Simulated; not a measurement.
# B4F8, a composed functional: a self-consistent calculation at fixed positions

Program: an electronic-structure code (development build), plane waves with its own PAW datasets. The cell is a known structure type with other elements put in, at an estimated volume, with no exact symmetry. It was generated, and needn't be a real material.

## Input

Lengths are in Å, energies in eV and positions fractional. Keys for the starting density, mixing and convergence are left out.

```yaml
crystal:
  lattice:
    - [5.45270765, 0.03610672, 0.07662133]
    - [0.0429775, 6.30022902, -0.08775062]
    - [-0.97239553, -0.07018974, 4.73183415]
  atoms:
    - { symbol: B, position: [0.610301, 0.067761, 0.478955] }
    - { symbol: B, position: [0.875627, 0.564755, 0.021947] }
    - { symbol: B, position: [0.375507, 0.91983, 0.501078] }
    - { symbol: B, position: [0.110625, 0.430599, 0.994069] }
    - { symbol: F, position: [0.735255, 0.181868, 0.688473] }
    - { symbol: F, position: [0.789804, 0.72564, 0.817481] }
    - { symbol: F, position: [0.277436, 0.796461, 0.328057] }
    - { symbol: F, position: [0.215569, 0.295743, 0.178875] }
    - { symbol: F, position: [0.736399, 0.019687, 0.312229] }
    - { symbol: F, position: [0.733088, 0.531292, 0.194423] }
    - { symbol: F, position: [0.270541, 0.967996, 0.716754] }
    - { symbol: F, position: [0.22205, 0.470149, 0.75491] }
kpoints:
  mp_grid: { grid: [4, 3, 4], shift: [0.0, 0.0, 0.0] }
magnetization:
  spin_polarized: false
scf:
  occupations: { method: gaussian, width: 0.0491 }
  lower_state_search: "off"
hamiltonian:
  pseudopotentials: { kind: paw }
  xc:
    exchange: { pbe: { weight: 1.0, kappa: 1.173, mu: 0.1071 } }
    correlation: pbesol
basis:
  ecutwfc: 420
```

## Result

- Free energy: -7004.6197 eV per cell, -583.7183 eV per atom (its zero depends on the PAW datasets)
- Energy extrapolated to zero smearing: -7004.6197 eV per cell
- Valence electrons: 68
- k-points at the start of the run: 26
- Spin: not polarised

Electrons near each atom are the smooth valence density's integral over a sphere (radii in Å: B 1.15, F 0.96). The spheres may overlap, only waves up to 11 Å⁻¹ are summed, and the values aren't ionic charges.

| Atom | Electrons |
|---|---|
| B 1 | 6.39 |
| B 2 | 5.12 |
| B 3 | 6.43 |
| B 4 | 4.95 |
| F 5 | 6.86 |
| F 6 | 6.74 |
| F 7 | 6.96 |
| F 8 | 6.84 |
| F 9 | 6.97 |
| F 10 | 6.87 |
| F 11 | 6.86 |
| F 12 | 6.75 |

Long-wave Fourier components of the smooth valence density, as its integral over the cell times exp(-iG·r), in electrons:

| h k l | d, Å | Re | Im |
|---|---|---|---|
| 0 1 0 | 6.298 | 1.84 | 1.18 |
| 1 0 0 | 5.356 | 0.32 | 0.11 |
| 0 0 1 | 4.744 | -1.45 | 0.83 |
| 1 1 0 | 4.096 | -8.31 | 0.69 |
| 1 -1 0 | 4.065 | -7.22 | 2.24 |
| 1 0 -1 | 3.936 | 5.18 | -0.57 |
| 0 1 -1 | 3.840 | -14.5 | -1.74 |
| 0 1 1 | 3.740 | -14.5 | 0.91 |
| 1 1 -1 | 3.381 | -6.11 | -1.21 |
| 1 -1 -1 | 3.296 | 10.1 | -1.11 |
| 1 0 1 | 3.261 | 7.84 | 3.23 |
| 0 2 0 | 3.149 | 6.26 | 1.11 |
| 1 -1 1 | 2.913 | 12.8 | -4.24 |
| 1 1 1 | 2.879 | -14.6 | -3.08 |

This state isn't known to be the ground state.
